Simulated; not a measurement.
# Sc4Si8Rh4, r2SCAN: a self-consistent calculation at fixed positions

Program: an electronic-structure code (development build), plane waves with its own PAW datasets. The cell matches entry 2106278 of the Crystallography Open Database, at 1.010 times its volume per atom.

## Input

Lengths are in Å, energies in eV and positions fractional. Keys for the starting density, mixing and convergence are left out.

```yaml
crystal:
  lattice:
    - [6.312316, 0.0, 0.0]
    - [0.0, 4.037996, 0.0]
    - [0.0, 0.0, 9.547729]
  atoms:
    - { symbol: Sc, position: [0.2385, 0.25, 0.3181] }
    - { symbol: Sc, position: [0.2615, 0.75, 0.8181] }
    - { symbol: Sc, position: [0.7385, 0.25, 0.1819] }
    - { symbol: Sc, position: [0.7615, 0.75, 0.6819] }
    - { symbol: Si, position: [0.2318, 0.25, 0.0282] }
    - { symbol: Si, position: [0.2682, 0.75, 0.5282] }
    - { symbol: Si, position: [0.7318, 0.25, 0.4718] }
    - { symbol: Si, position: [0.7682, 0.75, 0.9718] }
    - { symbol: Rh, position: [0.5832, 0.25, 0.9008] }
    - { symbol: Rh, position: [0.9168, 0.75, 0.4008] }
    - { symbol: Rh, position: [0.0832, 0.25, 0.5992] }
    - { symbol: Rh, position: [0.4168, 0.75, 0.0992] }
    - { symbol: Si, position: [0.9573, 0.25, 0.8413] }
    - { symbol: Si, position: [0.5427, 0.75, 0.3413] }
    - { symbol: Si, position: [0.4573, 0.25, 0.6587] }
    - { symbol: Si, position: [0.0427, 0.75, 0.1587] }
kpoints:
  mp_grid: { grid: [3, 5, 2], shift: [0.5, 0.5, 0.5] }
magnetization:
  spin_polarized: false
scf:
  occupations: { method: fermi_dirac }
  lower_state_search: "off"
hamiltonian:
  pseudopotentials: { kind: paw }
  xc: r2scan
basis:
  ecutwfc: 500
```

## Result

- Free energy: -39351.2074 eV per cell, -2459.4505 eV per atom (its zero depends on the PAW datasets)
- Energy extrapolated to zero smearing: -39351.1397 eV per cell
- Valence electrons: 144
- k-points at the start of the run: 6
- Spin: not polarised

Electrons near each atom are the smooth valence density's integral over a sphere (radii in Å: Sc 1.40, Si 1.40, Rh 1.40). The spheres may overlap, only waves up to 11 Å⁻¹ are summed, and the values aren't ionic charges.

| Atom | Electrons |
|---|---|
| Sc 1 | 9.65 |
| Sc 2 | 9.65 |
| Sc 3 | 9.65 |
| Sc 4 | 9.65 |
| Si 5 | 3.70 |
| Si 6 | 3.70 |
| Si 7 | 3.70 |
| Si 8 | 3.70 |
| Rh 9 | 16.65 |
| Rh 10 | 16.65 |
| Rh 11 | 16.65 |
| Rh 12 | 16.65 |
| Si 13 | 3.67 |
| Si 14 | 3.67 |
| Si 15 | 3.67 |
| Si 16 | 3.67 |

Long-wave Fourier components of the smooth valence density, as its integral over the cell times exp(-iG·r), in electrons:

| h k l | d, Å | Re | Im |
|---|---|---|---|
| 1 0 1 | 5.266 | -35.2 | 0.00 |
| 1 0 -1 | 5.266 | -35.2 | 0.00 |
| 0 0 2 | 4.774 | 0.50 | 0.00 |
| 1 0 2 | 3.808 | -5.50 | 0.00 |
| 1 0 -2 | 3.808 | 5.50 | 0.00 |
| 0 1 1 | 3.719 | 6.85 | 0.00 |
| 0 1 -1 | 3.719 | -6.85 | 0.00 |
| 1 1 1 | 3.204 | 25.1 | 0.00 |
| 1 1 -1 | 3.204 | 25.1 | 0.00 |
| 1 -1 1 | 3.204 | -25.1 | 0.00 |
| 1 -1 -1 | 3.204 | -25.1 | 0.00 |
| 2 0 0 | 3.156 | -4.08 | 0.00 |
| 2 0 1 | 2.997 | 16.4 | 0.00 |
| 2 0 -1 | 2.997 | -16.4 | 0.00 |

This state isn't known to be the ground state.
